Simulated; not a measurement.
# Sn2Al2Sr3, a composed functional: a self-consistent calculation at fixed positions

Program: an electronic-structure code (development build), plane waves with its own PAW datasets. The cell is a slab in vacuum. It was generated, and needn't be a real material.

## Input

Lengths are in Å, energies in eV and positions fractional. Keys for the starting density, mixing and convergence are left out.

```yaml
crystal:
  lattice:
    - [4.526172, 0.0, 0.0]
    - [2.498756, 10.217284, 0.0]
    - [0.0, 0.0, 21.28785762]
  atoms:
    - { symbol: Sn, position: [0.599127, 0.690023, 0.39928865] }
    - { symbol: Sn, position: [0.421365, 0.23845, 0.46225029] }
    - { symbol: Al, position: [0.095646, 0.834444, 0.41263304] }
    - { symbol: Al, position: [0.994718, 0.082417, 0.44855246] }
    - { symbol: Sr, position: [0.621794, 0.914974, 0.54295752] }
    - { symbol: Sr, position: [0.867724, 0.260859, 0.60071135] }
    - { symbol: Sr, position: [0.298371, 0.583896, 0.53028996] }
kpoints:
  mp_grid: { grid: [4, 2, 1], shift: [0.5, 0.0, 0.0] }
magnetization:
  spin_polarized: false
scf:
  occupations: { method: gaussian, width: 0.0135 }
  lower_state_search: "off"
hamiltonian:
  pseudopotentials: { kind: paw }
  xc: { exchange: r2scan, correlation: pbe }
efield:
  axis: 3
  dipole_correction: true
  amplitude: -0.222
basis:
  ecutwfc: 500
```

## Result

- Free energy: -23818.2572 eV per cell, -3402.6082 eV per atom (its zero depends on the PAW datasets)
- Energy extrapolated to zero smearing: -23818.2559 eV per cell
- Valence electrons: 64
- k-points at the start of the run: 4
- Spin: not polarised

Electrons near each atom are the smooth valence density's integral over a sphere (radii in Å: Sn 1.40, Al 1.40, Sr 1.40). The spheres may overlap, only waves up to 11 Å⁻¹ are summed, and the values aren't ionic charges.

| Atom | Electrons |
|---|---|
| Sn 1 | 12.22 |
| Sn 2 | 12.16 |
| Al 3 | 1.98 |
| Al 4 | 1.88 |
| Sr 5 | 7.94 |
| Sr 6 | 7.91 |
| Sr 7 | 7.93 |

Long-wave Fourier components of the smooth valence density, as its integral over the cell times exp(-iG·r), in electrons:

| h k l | d, Å | Re | Im |
|---|---|---|---|
| 0 0 1 | 21.288 | -56.7 | -3.64 |
| 0 0 2 | 10.644 | 38.2 | 5.98 |
| 0 1 0 | 10.217 | -0.98 | 0.24 |
| 0 1 1 | 9.211 | 8.39 | 2.13 |
| 0 1 -1 | 9.211 | -7.51 | -0.91 |
| 0 1 2 | 7.371 | -9.78 | -5.00 |
| 0 1 -2 | 7.371 | 11.6 | -0.45 |
| 0 0 3 | 7.096 | -16.7 | -6.01 |
| 0 1 3 | 5.828 | 3.86 | 6.87 |
| 0 1 -3 | 5.828 | -8.35 | 3.05 |
| 0 0 4 | 5.322 | -0.17 | 3.71 |
| 0 2 0 | 5.109 | -19.4 | -8.32 |
| 0 2 1 | 4.968 | 10.6 | 12.3 |
| 0 2 -1 | 4.968 | 21.8 | 1.98 |

This state isn't known to be the ground state.
